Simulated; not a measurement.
# O2Nd2S4, PBE +U: a self-consistent calculation at fixed positions

Program: an electronic-structure code (development build), plane waves with its own PAW datasets. The cell is a known structure type with other elements put in, at an estimated volume. It was generated, and needn't be a real material.

## Input

Lengths are in Å, energies in eV and positions fractional. Keys for the starting density, mixing and convergence are left out.

```yaml
crystal:
  lattice:
    - [0.0, 5.24856676, 0.0]
    - [5.24856676, 0.0, 0.0]
    - [2.62428388, 2.62428388, -5.78312465]
  atoms:
    - { symbol: O, position: [0.02, 0.02, 0.96] }
    - { symbol: O, position: [0.77, 0.27, 0.46] }
    - { symbol: Nd, position: [0.52, 0.52, 0.96], spin: 3.0 }
    - { symbol: Nd, position: [0.27, 0.77, 0.46], spin: 3.0 }
    - { symbol: S, position: [0.21, 0.21, 0.58] }
    - { symbol: S, position: [0.96, 0.46, 0.08] }
    - { symbol: S, position: [0.75, 0.75, 0.5] }
    - { symbol: S, position: [0.5, 0.0, 0.0] }
kpoints:
  mp_grid: { grid: [4, 4, 3], shift: [0.5, 0.5, 0.5] }
magnetization:
  spin_polarized: true
scf:
  occupations: { method: cold, width: 0.0212 }
hamiltonian:
  pseudopotentials: { kind: paw }
  xc: pbe
  hubbard:
    projectors: all-electron-ortho-atomic
    sites: [{ species: Nd, l: f, u_eff: 4.07 }]
    double_counting: amf
basis:
  ecutwfc: 420
```

## Result

- Free energy: -19409.7481 eV per cell, -2426.2185 eV per atom (its zero depends on the PAW datasets)
- Energy extrapolated to zero smearing: -19409.7480 eV per cell
- Valence electrons: 64
- k-points at the start of the run: 16
- Spin: collinear
- Total spin moment of the cell: about -0.3 μB

Electrons near each atom are the smooth valence density's integral over a sphere (radii in Å: O 0.95, Nd 1.40, S 1.32). The spheres may overlap, only waves up to 11 Å⁻¹ are summed, and the values aren't ionic charges. The spin moments are the program's own, from other spheres that don't overlap.

| Atom | Electrons | Spin moment, μB |
|---|---|---|
| O 1 | 5.24 | -0.55 |
| O 2 | 5.24 | -0.55 |
| Nd 3 | 11.62 | 0.90 |
| Nd 4 | 11.62 | 0.90 |
| S 5 | 5.16 | -0.21 |
| S 6 | 5.16 | -0.21 |
| S 7 | 5.36 | -0.06 |
| S 8 | 5.36 | -0.06 |

Long-wave Fourier components of the smooth valence density, as its integral over the cell times exp(-iG·r), in electrons:

| h k l | d, Å | Re | Im |
|---|---|---|---|
| 0 1 1 | 4.779 | -2.64 | -4.23 |
| 1 0 1 | 4.779 | -4.23 | 2.64 |
| 0 1 0 | 4.779 | -2.63 | 4.23 |
| 1 0 0 | 4.779 | -4.23 | -2.63 |
| 1 1 2 | 3.123 | 11.4 | 8.34 |
| 1 1 0 | 3.123 | 11.4 | -8.34 |
| 1 -1 1 | 3.123 | 11.4 | 8.34 |
| 1 -1 -1 | 3.123 | 11.4 | -8.34 |
| 0 1 2 | 3.107 | -4.26 | 3.90 |
| 0 1 -1 | 3.107 | -4.25 | -3.90 |
| 1 0 2 | 3.107 | -3.90 | -4.26 |
| 1 0 -1 | 3.107 | -3.90 | 4.25 |
| 0 0 2 | 2.892 | 26.3 | 5.78 |
| 0 2 1 | 2.624 | 26.7 | 0.00 |

This state isn't known to be the ground state. An open f shell has many self-consistent states, and a run often ends in a higher one.
